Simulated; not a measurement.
# Se2, PBE: a self-consistent calculation at fixed positions

Program: an electronic-structure code (development build), plane waves with its own PAW datasets. The system is an isolated atom, molecule or cluster in a periodic box.

## Input

Lengths are in Å, energies in eV and positions fractional. Keys for the starting density, mixing and convergence are left out.

```yaml
crystal:
  lattice:
    - [8.512512, 0.0, 0.0]
    - [0.0, 9.821036, 0.0]
    - [0.0, 0.0, 8.047435]
  atoms:
    - { symbol: Se, position: [0.988303, 0.664215, 0.501442] }
    - { symbol: Se, position: [0.253093, 0.567539, 0.380278] }
kpoints:
  mp_grid: { grid: [1, 1, 1], shift: [0.0, 0.0, 0.0] }
magnetization:
  spin_polarized: false
scf:
  occupations: { method: fermi_dirac }
  lower_state_search: "off"
hamiltonian:
  pseudopotentials: { kind: paw }
  xc: pbe
basis:
  ecutwfc: 420
```

## Result

- Free energy: -10935.6511 eV per cell, -5467.8255 eV per atom (its zero depends on the PAW datasets)
- Energy extrapolated to zero smearing: -10935.5125 eV per cell
- Valence electrons: 32
- k-points at the start of the run: 1
- Spin: not polarised

Electrons near each atom are the smooth valence density's integral over a sphere (radii in Å: Se 1.40). The spheres may overlap, only waves up to 11 Å⁻¹ are summed, and the values aren't ionic charges.

| Atom | Electrons |
|---|---|
| Se 1 | 14.54 |
| Se 2 | 14.54 |

Long-wave Fourier components of the smooth valence density, as its integral over the cell times exp(-iG·r), in electrons:

| h k l | d, Å | Re | Im |
|---|---|---|---|
| 0 1 0 | 9.821 | -21.8 | 19.4 |
| 1 0 0 | 8.512 | 14.8 | -14.0 |
| 0 0 1 | 8.047 | -25.9 | -10.1 |
| 1 1 0 | 6.433 | -2.10 | 24.9 |
| 1 -1 0 | 6.433 | -12.3 | 0.37 |
| 0 1 1 | 6.225 | 20.9 | -7.77 |
| 0 1 -1 | 6.225 | 13.0 | -25.4 |
| 1 0 1 | 5.848 | -23.6 | 9.60 |
| 1 0 -1 | 5.848 | -4.30 | 9.12 |
| 1 1 1 | 5.025 | 11.8 | -24.1 |
| 1 1 -1 | 5.025 | -4.76 | -16.1 |
| 1 -1 1 | 5.025 | 18.7 | 6.64 |
| 1 -1 -1 | 5.025 | 1.50 | -0.64 |
| 0 2 0 | 4.910 | 2.54 | -22.0 |

This state isn't known to be the ground state.
